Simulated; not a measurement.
# YGa, a composed functional: a self-consistent calculation at fixed positions

Program: an electronic-structure code (development build), plane waves with its own PAW datasets. The cell is a known structure type with other elements put in, then strained and with its atoms displaced. It was generated, and needn't be a real material.

## Input

Lengths are in Å, energies in eV and positions fractional. Keys for the starting density, mixing and convergence are left out.

```yaml
crystal:
  lattice:
    - [0.000303, 2.653295, 2.629723]
    - [2.697073, -0.028896, 2.658923]
    - [2.665003, 2.650425, 0.003173]
  atoms:
    - { symbol: "Y", position: [0.000264, 0.993777, 0.99823] }
    - { symbol: Ga, position: [0.513178, 0.487543, 0.504846] }
kpoints:
  mp_grid: { grid: [6, 6, 6], shift: [0.0, 0.0, 0.0] }
magnetization:
  spin_polarized: false
scf:
  occupations: { method: fermi_dirac }
  lower_state_search: "off"
hamiltonian:
  pseudopotentials: { kind: paw }
  xc: { exchange: { b88: 0.15, pbe: 0.85 }, correlation: vwn5 }
basis:
  ecutwfc: 420
```

## Result

- Free energy: -7713.2661 eV per cell, -3856.6331 eV per atom (its zero depends on the PAW datasets)
- Energy extrapolated to zero smearing: -7713.2214 eV per cell
- Valence electrons: 24
- k-points at the start of the run: 112
- Spin: not polarised

Electrons near each atom are the smooth valence density's integral over a sphere (radii in Å: Y 1.40, Ga 1.40). The spheres may overlap, only waves up to 11 Å⁻¹ are summed, and the values aren't ionic charges.

| Atom | Electrons |
|---|---|
| Y 1 | 9.31 |
| Ga 2 | 12.54 |

Long-wave Fourier components of the smooth valence density, as its integral over the cell times exp(-iG·r), in electrons:

| h k l | d, Å | Re | Im |
|---|---|---|---|
| 0 1 0 | 3.110 | -3.74 | -0.51 |
| 1 1 1 | 3.065 | -3.79 | 0.59 |
| 1 0 0 | 3.064 | -3.76 | 0.76 |
| 0 0 1 | 3.061 | -3.79 | 0.34 |
| 0 1 1 | 2.681 | 13.1 | 0.64 |
| 1 0 1 | 2.666 | 13.0 | -0.93 |
| 1 1 0 | 2.643 | 12.9 | 0.12 |
| 1 -1 0 | 1.902 | 9.13 | -1.17 |
| 1 2 1 | 1.893 | 9.14 | 0.51 |
| 0 1 -1 | 1.886 | 9.08 | 0.78 |
| 1 1 2 | 1.879 | 9.07 | -0.28 |
| 1 0 -1 | 1.871 | 9.03 | -0.37 |
| 2 1 1 | 1.868 | 8.97 | -0.65 |
| 0 2 1 | 1.626 | -4.01 | -0.57 |

This state isn't known to be the ground state.
